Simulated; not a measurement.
# CdN2Br2O6B2La2, a composed functional: a self-consistent calculation at fixed positions

Program: an electronic-structure code (development build), plane waves with its own PAW datasets. The cell is a stack of two films. It was generated, and needn't be a real material.

## Input

Lengths are in Å, energies in eV and positions fractional. Keys for the starting density, mixing and convergence are left out.

```yaml
crystal:
  lattice:
    - [4.248014, -0.016647, 0.057836]
    - [0.02228, -5.634417, -0.02368]
    - [0.174395, 0.053352, 12.768682]
  atoms:
    - { symbol: Cd, position: [0.234725, 0.955596, 0.24388] }
    - { symbol: "N", position: [0.269909, 0.717619, 0.380856] }
    - { symbol: "N", position: [0.232252, 0.235955, 0.142716] }
    - { symbol: Br, position: [0.732381, 0.184295, 0.379862] }
    - { symbol: Br, position: [0.685194, 0.716758, 0.138053] }
    - { symbol: O, position: [0.61979, 0.254297, 0.712466] }
    - { symbol: O, position: [0.939218, 0.737713, 0.835105] }
    - { symbol: B, position: [0.409188, 0.237385, 0.65306] }
    - { symbol: B, position: [0.207049, 0.721299, 0.887991] }
    - { symbol: La, position: [0.79113, 0.260871, 0.885691] }
    - { symbol: La, position: [0.765068, 0.74712, 0.666751] }
    - { symbol: O, position: [0.299961, 0.012379, 0.628572] }
    - { symbol: O, position: [0.325205, 0.494534, 0.921741] }
    - { symbol: O, position: [0.252746, 0.979399, 0.918156] }
    - { symbol: O, position: [0.270213, 0.507021, 0.636253] }
kpoints:
  mp_grid: { grid: [4, 3, 2], shift: [0.5, 0.5, 0.5] }
magnetization:
  spin_polarized: false
scf:
  occupations: { method: fermi_dirac, width: 0.111 }
  lower_state_search: "off"
hamiltonian:
  pseudopotentials: { kind: paw }
  xc: { exchange: { b88: 0.69, slater: 0.31 }, correlation: pbe }
basis:
  ecutwfc: 420
```

## Result

- Free energy: -30532.8385 eV per cell, -2035.5226 eV per atom (its zero depends on the PAW datasets)
- Energy extrapolated to zero smearing: -30532.5234 eV per cell
- Valence electrons: 108
- k-points at the start of the run: 12
- Spin: not polarised

Electrons near each atom are the smooth valence density's integral over a sphere (radii in Å: Cd 1.40, N 1.02, Br 1.40, O 0.95, B 1.15, La 1.40). The spheres may overlap, only waves up to 11 Å⁻¹ are summed, and the values aren't ionic charges.

| Atom | Electrons |
|---|---|
| Cd 1 | 18.80 |
| N 2 | 4.14 |
| N 3 | 4.24 |
| Br 4 | 5.83 |
| Br 5 | 5.91 |
| O 6 | 6.03 |
| O 7 | 5.87 |
| B 8 | 5.45 |
| B 9 | 4.71 |
| La 10 | 8.07 |
| La 11 | 8.10 |
| O 12 | 5.77 |
| O 13 | 5.75 |
| O 14 | 5.64 |
| O 15 | 5.60 |

Long-wave Fourier components of the smooth valence density, as its integral over the cell times exp(-iG·r), in electrons:

| h k l | d, Å | Re | Im |
|---|---|---|---|
| 0 0 1 | 12.765 | 6.81 | 8.79 |
| 0 0 2 | 6.382 | -25.4 | 0.57 |
| 0 1 0 | 5.634 | 15.8 | 5.38 |
| 0 1 -1 | 5.171 | -5.98 | 17.3 |
| 0 1 1 | 5.138 | 2.31 | -18.4 |
| 0 0 3 | 4.255 | 6.95 | 25.4 |
| 1 0 0 | 4.247 | -3.47 | -20.8 |
| 0 1 -2 | 4.242 | -16.0 | -4.13 |
| 0 1 2 | 4.206 | -13.2 | -5.41 |
| 1 0 1 | 4.063 | -10.7 | -3.34 |
| 1 0 -1 | 3.997 | 19.8 | -0.03 |
| 1 0 2 | 3.581 | -4.19 | 13.1 |
| 1 0 -2 | 3.492 | 2.00 | -3.56 |
| 0 1 -3 | 3.409 | 3.51 | -16.2 |

This state isn't known to be the ground state.
